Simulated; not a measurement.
# Ir4As12, r2SCAN: a self-consistent calculation at fixed positions

Program: an electronic-structure code (development build), plane waves with its own PAW datasets. The cell matches entry 9016517 of the Crystallography Open Database, at 0.984 times its volume per atom.

## Input

Lengths are in Å, energies in eV and positions fractional. Keys for the starting density, mixing and convergence are left out.

```yaml
crystal:
  lattice:
    - [-4.21068992, 4.21068992, 4.21068992]
    - [4.21068992, -4.21068992, 4.21068992]
    - [4.21068992, 4.21068992, -4.21068992]
  atoms:
    - { symbol: Ir, position: [0.5, 0.5, 0.5] }
    - { symbol: Ir, position: [0.0, 0.0, 0.5] }
    - { symbol: Ir, position: [0.5, 0.0, 0.0] }
    - { symbol: Ir, position: [0.0, 0.5, 0.0] }
    - { symbol: As, position: [0.4931, 0.1454, 0.3477] }
    - { symbol: As, position: [0.7977, 0.1454, 0.6523] }
    - { symbol: As, position: [0.5069, 0.8546, 0.6523] }
    - { symbol: As, position: [0.2023, 0.8546, 0.3477] }
    - { symbol: As, position: [0.3477, 0.4931, 0.1454] }
    - { symbol: As, position: [0.6523, 0.7977, 0.1454] }
    - { symbol: As, position: [0.6523, 0.5069, 0.8546] }
    - { symbol: As, position: [0.3477, 0.2023, 0.8546] }
    - { symbol: As, position: [0.1454, 0.3477, 0.4931] }
    - { symbol: As, position: [0.1454, 0.6523, 0.7977] }
    - { symbol: As, position: [0.8546, 0.6523, 0.5069] }
    - { symbol: As, position: [0.8546, 0.3477, 0.2023] }
kpoints:
  mp_grid: { grid: [3, 3, 3], shift: [0.5, 0.5, 0.5] }
magnetization:
  spin_polarized: false
scf:
  occupations: { method: fermi_dirac }
  lower_state_search: "off"
hamiltonian:
  pseudopotentials: { kind: paw }
  xc: r2scan
basis:
  ecutwfc: 500
```

## Result

- Free energy: -106177.6054 eV per cell, -6636.1003 eV per atom (its zero depends on the PAW datasets)
- Energy extrapolated to zero smearing: -106177.6049 eV per cell
- Valence electrons: 248
- k-points at the start of the run: 4
- Spin: not polarised

Electrons near each atom are the smooth valence density's integral over a sphere (radii in Å: Ir 1.40, As 1.40). The spheres may overlap, only waves up to 11 Å⁻¹ are summed, and the values aren't ionic charges.

| Atom | Electrons |
|---|---|
| Ir 1 | 16.41 |
| Ir 2 | 16.41 |
| Ir 3 | 16.41 |
| Ir 4 | 16.41 |
| As 5 | 14.36 |
| As 6 | 14.36 |
| As 7 | 14.36 |
| As 8 | 14.36 |
| As 9 | 14.36 |
| As 10 | 14.36 |
| As 11 | 14.36 |
| As 12 | 14.36 |
| As 13 | 14.36 |
| As 14 | 14.36 |
| As 15 | 14.36 |
| As 16 | 14.36 |

Long-wave Fourier components of the smooth valence density, as its integral over the cell times exp(-iG·r), in electrons:

| h k l | d, Å | Re | Im |
|---|---|---|---|
| 0 0 1 | 5.955 | -16.8 | 0.00 |
| 0 1 0 | 5.955 | -16.8 | 0.00 |
| 0 1 -1 | 5.955 | -16.8 | 0.00 |
| 1 0 0 | 5.955 | -16.8 | 0.00 |
| 1 0 -1 | 5.955 | -16.8 | 0.00 |
| 1 -1 0 | 5.955 | -16.8 | 0.00 |
| 1 1 -1 | 4.211 | -31.8 | 0.00 |
| 1 -1 1 | 4.211 | -31.8 | 0.00 |
| 1 -1 -1 | 4.211 | -31.8 | 0.00 |
| 0 1 1 | 3.438 | -18.0 | 0.00 |
| 0 1 -2 | 3.438 | -18.0 | 0.00 |
| 0 2 -1 | 3.438 | -18.0 | 0.00 |
| 1 0 1 | 3.438 | -18.0 | 0.00 |
| 1 0 -2 | 3.438 | -18.0 | 0.00 |

This state isn't known to be the ground state.
